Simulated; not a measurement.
# Pt4Yb2, r2SCAN: a self-consistent calculation at fixed positions

Program: an electronic-structure code (development build), plane waves with its own PAW datasets. The cell is a known structure type with other elements put in, then strained and with its atoms displaced. It was generated, and needn't be a real material.

## Input

Lengths are in Å, energies in eV and positions fractional. Keys for the starting density, mixing and convergence are left out.

```yaml
crystal:
  lattice:
    - [0.04818, 3.709231, 3.728702]
    - [3.770694, 0.020139, 3.756744]
    - [3.782177, 3.748755, 0.008656]
  atoms:
    - { symbol: Pt, position: [0.627122, 0.63568, 0.637986] }
    - { symbol: Pt, position: [0.125375, 0.647247, 0.625803] }
    - { symbol: Pt, position: [0.649825, 0.603291, 0.117599] }
    - { symbol: Pt, position: [0.644282, 0.089033, 0.650013] }
    - { symbol: Yb, position: [0.025187, 0.98624, 0.972544] }
    - { symbol: Yb, position: [0.227417, 0.290206, 0.249745] }
kpoints:
  mp_grid: { grid: [4, 4, 4], shift: [0.0, 0.0, 0.0] }
magnetization:
  spin_polarized: false
scf:
  occupations: { method: fermi_dirac }
  lower_state_search: standard
hamiltonian:
  pseudopotentials: { kind: paw }
  xc: r2scan
basis:
  ecutwfc: 500
```

## Result

- Free energy: -77764.5470 eV per cell, -12960.7578 eV per atom (its zero depends on the PAW datasets)
- Energy extrapolated to zero smearing: -77764.3997 eV per cell
- Valence electrons: 120
- k-points at the start of the run: 36
- Spin: not polarised

Electrons near each atom are the smooth valence density's integral over a sphere (radii in Å: Pt 1.40, Yb 1.40). The spheres may overlap, only waves up to 11 Å⁻¹ are summed, and the values aren't ionic charges.

| Atom | Electrons |
|---|---|
| Pt 1 | 17.36 |
| Pt 2 | 17.40 |
| Pt 3 | 17.35 |
| Pt 4 | 17.40 |
| Yb 5 | 22.19 |
| Yb 6 | 22.16 |

Long-wave Fourier components of the smooth valence density, as the integral over the cell of the density times exp(-iG·r), in electrons:

| h k l | d, Å | Re | Im |
|---|---|---|---|
| 1 1 1 | 4.344 | 1.60 | 1.68 |
| 0 0 1 | 4.331 | 2.47 | 6.37 |
| 0 1 0 | 4.313 | -2.39 | 5.51 |
| 1 0 0 | 4.270 | 5.26 | 0.02 |
| 0 1 1 | 3.752 | -7.06 | 9.36 |
| 1 1 0 | 3.738 | -0.71 | 0.56 |
| 1 0 1 | 3.719 | -3.03 | -1.90 |
| 1 1 2 | 2.663 | 29.7 | 0.64 |
| 1 2 1 | 2.661 | 28.9 | -3.18 |
| 0 1 -1 | 2.643 | 30.3 | -10.7 |
| 1 0 -1 | 2.635 | 29.3 | 0.09 |
| 2 1 1 | 2.629 | 30.1 | -0.15 |
| 1 -1 0 | 2.620 | 28.6 | 1.85 |
| 1 2 2 | 2.275 | 20.0 | -17.7 |

This state isn't known to be the ground state.
